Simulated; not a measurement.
# Dy2Ag4, PBE: a self-consistent calculation at fixed positions

Program: an electronic-structure code (development build), plane waves with its own PAW datasets. The cell matches entry 1509788 of the Crystallography Open Database, at 0.994 times its volume per atom.

## Input

Lengths are in Å, energies in eV and positions fractional. Keys for the starting density, mixing and convergence are left out.

```yaml
crystal:
  lattice:
    - [0.0, 3.67530689, 0.0]
    - [1.83765344, -1.83765344, 4.58440397]
    - [-3.67530689, 0.0, 9.16880795]
  atoms:
    - { symbol: Dy, position: [0.0, 0.0, 0.0], spin: 5.0 }
    - { symbol: Dy, position: [0.5, 0.0, 0.5], spin: 5.0 }
    - { symbol: Ag, position: [0.1635, 0.327, 0.1635] }
    - { symbol: Ag, position: [0.6635, 0.327, 0.6635] }
    - { symbol: Ag, position: [0.3365, 0.673, 0.3365] }
    - { symbol: Ag, position: [0.8365, 0.673, 0.8365] }
kpoints:
  mp_grid: { grid: [6, 5, 3], shift: [0.5, 0.5, 0.0] }
magnetization:
  spin_polarized: true
scf:
  occupations: { method: gaussian, width: 0.1822 }
hamiltonian:
  pseudopotentials: { kind: paw }
  xc: pbe
basis:
  ecutwfc: 420
```

## Result

- Free energy: -51574.6405 eV per cell, -8595.7734 eV per atom (its zero depends on the PAW datasets)
- Energy extrapolated to zero smearing: -51574.5230 eV per cell
- Valence electrons: 116
- k-points at the start of the run: 45
- Spin: collinear
- Total spin moment of the cell: about 9.4 μB

Electrons near each atom are the smooth valence density's integral over a sphere (radii in Å: Dy 1.40, Ag 1.40). The spheres may overlap, only waves up to 11 Å⁻¹ are summed, and the values aren't ionic charges. The spin moments are the program's own, from other spheres that don't overlap.

| Atom | Electrons | Spin moment, μB |
|---|---|---|
| Dy 1 | 17.86 | 4.65 |
| Dy 2 | 17.86 | 4.65 |
| Ag 3 | 18.14 | -0.01 |
| Ag 4 | 18.14 | -0.01 |
| Ag 5 | 18.14 | -0.01 |
| Ag 6 | 18.14 | -0.01 |

Long-wave Fourier components of the smooth valence density, as its integral over the cell times exp(-iG·r), in electrons:

| h k l | d, Å | Re | Im |
|---|---|---|---|
| 0 1 2 | 4.584 | -4.03 | 0.00 |
| 1 0 1 | 3.411 | 1.74 | 0.00 |
| 1 -1 -1 | 3.411 | 1.74 | 0.00 |
| 0 0 2 | 3.411 | 1.74 | 0.00 |
| 0 1 0 | 3.411 | 1.74 | 0.00 |
| 1 0 -1 | 2.599 | 67.3 | 0.00 |
| 1 -1 1 | 2.599 | 67.3 | 0.00 |
| 0 1 4 | 2.350 | 60.7 | 0.00 |
| 1 1 3 | 2.350 | 60.7 | 0.00 |
| 1 -2 -3 | 2.350 | 60.7 | 0.00 |
| 0 2 2 | 2.350 | 60.7 | 0.00 |
| 0 2 4 | 2.292 | 5.93 | 0.00 |
| 1 0 3 | 2.261 | -2.03 | 0.00 |
| 1 -1 -3 | 2.261 | -2.04 | 0.00 |

This state isn't known to be the ground state. An open f shell has many self-consistent states, and a run often ends in a higher one.
